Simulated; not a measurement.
# Co2F6, LDA with spin-orbit coupling: a self-consistent calculation at fixed positions

Program: an electronic-structure code (development build), plane waves with its own PAW datasets. The cell is a known structure type with other elements put in, at an estimated volume. It was generated, and needn't be a real material.

## Input

Lengths are in Å, energies in eV and positions fractional. Keys for the starting density, mixing and convergence are left out.

```yaml
crystal:
  lattice:
    - [0.0, 3.717593, 3.717593]
    - [3.717593, 0.0, 3.717593]
    - [3.717593, 3.717593, 0.0]
  atoms:
    - { symbol: Co, position: [0.0, 0.0, 0.0], spin: 3, spin_axis: [0.05664, -0.91091, -0.40871] }
    - { symbol: Co, position: [0.5, 0.5, 0.5], spin: 3, spin_axis: [0.05664, -0.91091, -0.40871] }
    - { symbol: F, position: [0.724, 0.276, 0.276] }
    - { symbol: F, position: [0.276, 0.724, 0.276] }
    - { symbol: F, position: [0.276, 0.724, 0.724] }
    - { symbol: F, position: [0.724, 0.276, 0.724] }
    - { symbol: F, position: [0.276, 0.276, 0.724] }
    - { symbol: F, position: [0.724, 0.724, 0.276] }
kpoints:
  mp_grid: { grid: [4, 4, 4], shift: [0.0, 0.0, 0.0] }
magnetization:
  noncollinear: true
  spin_orbit: true
scf:
  occupations: { method: fermi_dirac }
hamiltonian:
  pseudopotentials: { kind: paw_fr }
  xc: lda
basis:
  ecutwfc: 420
```

## Result

- Free energy: -14883.3028 eV per cell, -1860.4129 eV per atom (its zero depends on the PAW datasets)
- Energy extrapolated to zero smearing: -14883.1876 eV per cell
- Valence electrons: 76
- k-points at the start of the run: 36
- Spin: spinor wavefunctions
- Total spin moment of the cell: about (0.2, -3.6, -1.6) μB

Electrons near each atom are the smooth valence density's integral over a sphere (radii in Å: Co 1.39, F 0.96). The spheres may overlap, only waves up to 11 Å⁻¹ are summed, and the values aren't ionic charges. The spin moments are the program's own, under a smooth weight round each atom that overlaps its neighbours', so an atom can show some of a neighbour's spin and they needn't add up to the total.

| Atom | Electrons | Spin moment (x, y, z), μB |
|---|---|---|
| Co 1 | 16.23 | 0.15, -2.40, -1.08 |
| Co 2 | 21.55 | 0.04, -0.69, -0.31 |
| F 3 | 6.78 | 0.01, -0.21, -0.10 |
| F 4 | 6.78 | 0.01, -0.21, -0.10 |
| F 5 | 6.78 | 0.01, -0.21, -0.10 |
| F 6 | 6.78 | 0.01, -0.21, -0.10 |
| F 7 | 6.78 | 0.01, -0.21, -0.10 |
| F 8 | 6.78 | 0.01, -0.21, -0.10 |

Long-wave Fourier components of the smooth valence density, as the integral over the cell of the density times exp(-iG·r), in electrons:

| h k l | d, Å | Re | Im |
|---|---|---|---|
| 0 1 0 | 4.293 | -6.07 | 0.00 |
| 1 0 0 | 4.293 | -6.07 | 0.00 |
| 1 1 1 | 4.293 | -6.07 | 0.00 |
| 0 0 1 | 4.293 | -6.07 | 0.00 |
| 1 1 0 | 3.718 | 39.3 | 0.00 |
| 0 1 1 | 3.718 | 39.3 | 0.00 |
| 1 0 1 | 3.718 | 39.3 | 0.00 |
| 1 2 1 | 2.629 | 13.9 | 0.00 |
| 1 -1 0 | 2.629 | 13.9 | 0.00 |
| 2 1 1 | 2.629 | 13.9 | 0.00 |
| 0 1 -1 | 2.629 | 13.9 | 0.00 |
| 1 0 -1 | 2.629 | 13.9 | 0.00 |
| 1 1 2 | 2.629 | 13.9 | 0.00 |
| 1 2 0 | 2.242 | 1.38 | 0.00 |

This state isn't known to be the ground state.
